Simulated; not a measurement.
# Sn4Ce2Li2, a composed functional: a self-consistent calculation at fixed positions

Program: an electronic-structure code (development build), plane waves with its own PAW datasets. The cell is strained, with displaced atoms. It was generated, and needn't be a real material.

## Input

Lengths are in Å, energies in eV and positions fractional. Keys for the starting density, mixing and convergence are left out.

```yaml
crystal:
  lattice:
    - [4.630188, -0.103303, 0.108739]
    - [2.525046, -8.810182, -0.118424]
    - [-0.110671, -0.086531, -4.465238]
  atoms:
    - { symbol: Sn, position: [0.449426, 0.082633, 0.760484] }
    - { symbol: Sn, position: [0.542923, 0.917459, 0.258732] }
    - { symbol: Ce, position: [0.094035, 0.80779, 0.759452] }
    - { symbol: Ce, position: [0.900244, 0.209111, 0.261231] }
    - { symbol: Sn, position: [0.746623, 0.488443, 0.773585] }
    - { symbol: Sn, position: [0.235995, 0.50336, 0.237149] }
    - { symbol: Li, position: [0.30173, 0.37885, 0.742392] }
    - { symbol: Li, position: [0.694879, 0.634578, 0.26291] }
kpoints:
  mp_grid: { grid: [4, 2, 4], shift: [0.0, 0.0, 0.5] }
magnetization:
  spin_polarized: false
scf:
  occupations: { method: fermi_dirac }
  lower_state_search: "off"
hamiltonian:
  pseudopotentials: { kind: paw }
  xc: { exchange: { pbe: 0.44, rpw86: 0.56 }, correlation: lyp }
basis:
  ecutwfc: 420
```

## Result

- Free energy: -37809.4710 eV per cell, -4726.1839 eV per atom (its zero depends on the PAW datasets)
- Energy extrapolated to zero smearing: -37809.2280 eV per cell
- Valence electrons: 86
- k-points at the start of the run: 16
- Spin: not polarised

Electrons near each atom are the smooth valence density's integral over a sphere (radii in Å: Sn 1.40, Ce 1.40, Li 1.40). The spheres may overlap, only waves up to 11 Å⁻¹ are summed, and the values aren't ionic charges.

| Atom | Electrons |
|---|---|
| Sn 1 | 12.57 |
| Sn 2 | 12.57 |
| Ce 3 | 9.32 |
| Ce 4 | 9.33 |
| Sn 5 | 12.47 |
| Sn 6 | 12.47 |
| Li 7 | 3.32 |
| Li 8 | 3.24 |

Long-wave Fourier components of the smooth valence density, as the integral over the cell of the density times exp(-iG·r), in electrons:

| h k l | d, Å | Re | Im |
|---|---|---|---|
| 0 1 0 | 8.746 | -0.85 | -0.86 |
| 1 1 0 | 4.522 | -10.8 | -0.84 |
| 0 0 1 | 4.459 | 2.17 | -0.08 |
| 1 0 0 | 4.417 | -8.99 | -0.25 |
| 0 2 0 | 4.373 | 19.7 | 2.38 |
| 0 1 1 | 4.039 | -0.61 | 0.73 |
| 0 1 -1 | 3.908 | -3.56 | -0.56 |
| 1 2 0 | 3.709 | -15.4 | -0.39 |
| 1 -1 0 | 3.541 | -13.9 | -0.40 |
| 1 1 -1 | 3.237 | -3.61 | -1.53 |
| 1 0 -1 | 3.233 | 2.71 | 0.54 |
| 0 2 1 | 3.188 | 5.75 | 0.49 |
| 1 1 1 | 3.116 | 3.85 | 1.68 |
| 0 2 -1 | 3.060 | -1.66 | -1.07 |

This state isn't known to be the ground state. Spin polarisation was switched off, and a magnetic state may lie much lower.
